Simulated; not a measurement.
# La2H4, r2SCAN: a self-consistent calculation at fixed positions

Program: an electronic-structure code (development build), plane waves with its own PAW datasets. The cell is a known structure type with other elements put in, at an estimated volume. It was generated, and needn't be a real material.

## Input

Lengths are in Å, energies in eV and positions fractional. Keys for the starting density, mixing and convergence are left out.

```yaml
crystal:
  lattice:
    - [0.0, 3.602601, 3.602601]
    - [3.602601, 0.0, 3.602601]
    - [3.602601, 3.602601, 0.0]
  atoms:
    - { symbol: La, position: [0.0, 0.0, 0.0] }
    - { symbol: La, position: [0.25, 0.25, 0.25] }
    - { symbol: H, position: [0.625, 0.625, 0.625] }
    - { symbol: H, position: [0.125, 0.625, 0.625] }
    - { symbol: H, position: [0.625, 0.625, 0.125] }
    - { symbol: H, position: [0.625, 0.125, 0.625] }
kpoints:
  mp_grid: { grid: [4, 4, 4], shift: [0.0, 0.0, 0.0] }
magnetization:
  spin_polarized: false
scf:
  occupations: { method: fermi_dirac }
  lower_state_search: "off"
hamiltonian:
  pseudopotentials: { kind: paw }
  xc: r2scan
basis:
  ecutwfc: 500
```

## Result

- Free energy: -12590.2668 eV per cell, -2098.3778 eV per atom (its zero depends on the PAW datasets)
- Energy extrapolated to zero smearing: -12590.1515 eV per cell
- Valence electrons: 26
- k-points at the start of the run: 8
- Spin: not polarised

Electrons near each atom are the smooth valence density's integral over a sphere (radii in Å: La 1.40, H 0.66). The spheres may overlap, only waves up to 11 Å⁻¹ are summed, and the values aren't ionic charges.

| Atom | Electrons |
|---|---|
| La 1 | 8.34 |
| La 2 | 8.34 |
| H 3 | 0.55 |
| H 4 | 0.55 |
| H 5 | 0.55 |
| H 6 | 0.55 |

Long-wave Fourier components of the smooth valence density, as its integral over the cell times exp(-iG·r), in electrons:

| h k l | d, Å | Re | Im |
|---|---|---|---|
| 0 0 1 | 4.160 | 4.87 | -4.87 |
| 0 1 0 | 4.160 | 4.87 | -4.87 |
| 1 0 0 | 4.160 | 4.87 | -4.87 |
| 1 1 1 | 4.160 | 4.87 | 4.87 |
| 0 1 -1 | 2.547 | 5.82 | 0.00 |
| 1 0 -1 | 2.547 | 5.82 | 0.00 |
| 1 1 2 | 2.547 | 5.82 | 0.00 |
| 1 2 1 | 2.547 | 5.82 | 0.00 |
| 1 -1 0 | 2.547 | 5.82 | 0.00 |
| 2 1 1 | 2.547 | 5.82 | 0.00 |
| 0 1 2 | 2.172 | 2.55 | 2.55 |
| 0 2 1 | 2.172 | 2.55 | 2.55 |
| 1 0 2 | 2.172 | 2.55 | 2.55 |
| 1 1 -1 | 2.172 | 2.55 | -2.55 |

This state isn't known to be the ground state.
